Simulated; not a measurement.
# Cl2O4Sr2Bi2, PBE: a self-consistent calculation at fixed positions

Program: an electronic-structure code (development build), plane waves with its own PAW datasets. The cell is a known structure type with other elements put in, then strained and with its atoms displaced. It was generated, and needn't be a real material.

## Input

Lengths are in Å, energies in eV and positions fractional. Keys for the starting density, mixing and convergence are left out.

```yaml
crystal:
  lattice:
    - [5.589503, -0.121777, -0.002514]
    - [2.935087, -6.555317, -0.054976]
    - [0.002456, -0.045536, -5.522254]
  atoms:
    - { symbol: Cl, position: [0.789449, 0.504673, 0.754656] }
    - { symbol: Cl, position: [0.233765, 0.511484, 0.246897] }
    - { symbol: O, position: [0.255178, 0.016909, 0.009927] }
    - { symbol: O, position: [0.757088, 0.014389, 0.469343] }
    - { symbol: O, position: [0.781576, 0.996887, 0.003999] }
    - { symbol: O, position: [0.260221, 0.985127, 0.472162] }
    - { symbol: Sr, position: [0.415108, 0.156077, 0.762471] }
    - { symbol: Sr, position: [0.599814, 0.825795, 0.255159] }
    - { symbol: Bi, position: [0.094013, 0.831566, 0.77446] }
    - { symbol: Bi, position: [0.91851, 0.162934, 0.277369] }
kpoints:
  mp_grid: { grid: [4, 3, 3], shift: [0.5, 0.0, 0.5] }
magnetization:
  spin_polarized: false
scf:
  occupations: { method: fermi_dirac }
  lower_state_search: "off"
hamiltonian:
  pseudopotentials: { kind: paw }
  xc: pbe
basis:
  ecutwfc: 420
```

## Result

- Free energy: -36317.9764 eV per cell, -3631.7976 eV per atom (its zero depends on the PAW datasets)
- Energy extrapolated to zero smearing: -36317.9764 eV per cell
- Valence electrons: 88
- k-points at the start of the run: 18
- Spin: not polarised

Electrons near each atom are the smooth valence density's integral over a sphere (radii in Å: Cl 1.28, O 0.95, Sr 1.40, Bi 1.40). The spheres may overlap, only waves up to 11 Å⁻¹ are summed, and the values aren't ionic charges.

| Atom | Electrons |
|---|---|
| Cl 1 | 6.18 |
| Cl 2 | 6.18 |
| O 3 | 5.75 |
| O 4 | 5.79 |
| O 5 | 5.76 |
| O 6 | 5.77 |
| Sr 7 | 8.37 |
| Sr 8 | 8.41 |
| Bi 9 | 12.71 |
| Bi 10 | 13.05 |

Long-wave Fourier components of the smooth valence density, as its integral over the cell times exp(-iG·r), in electrons:

| h k l | d, Å | Re | Im |
|---|---|---|---|
| 0 1 0 | 6.489 | 31.6 | 0.81 |
| 0 0 1 | 5.522 | 0.60 | -2.64 |
| 1 1 0 | 5.213 | 6.58 | -0.52 |
| 1 0 0 | 5.052 | 10.1 | -0.44 |
| 0 1 1 | 4.240 | -6.38 | -0.26 |
| 0 1 -1 | 4.171 | 6.29 | 3.80 |
| 1 1 1 | 3.804 | -6.25 | 0.62 |
| 1 1 -1 | 3.778 | 4.14 | 2.77 |
| 1 0 -1 | 3.739 | -6.64 | -1.95 |
| 1 0 1 | 3.716 | 7.73 | -1.99 |
| 1 2 0 | 3.494 | 2.06 | -0.26 |
| 1 -1 0 | 3.351 | -1.32 | -0.06 |
| 0 2 0 | 3.245 | 13.3 | -2.45 |
| 1 2 1 | 2.971 | -33.6 | 3.66 |

This state isn't known to be the ground state.
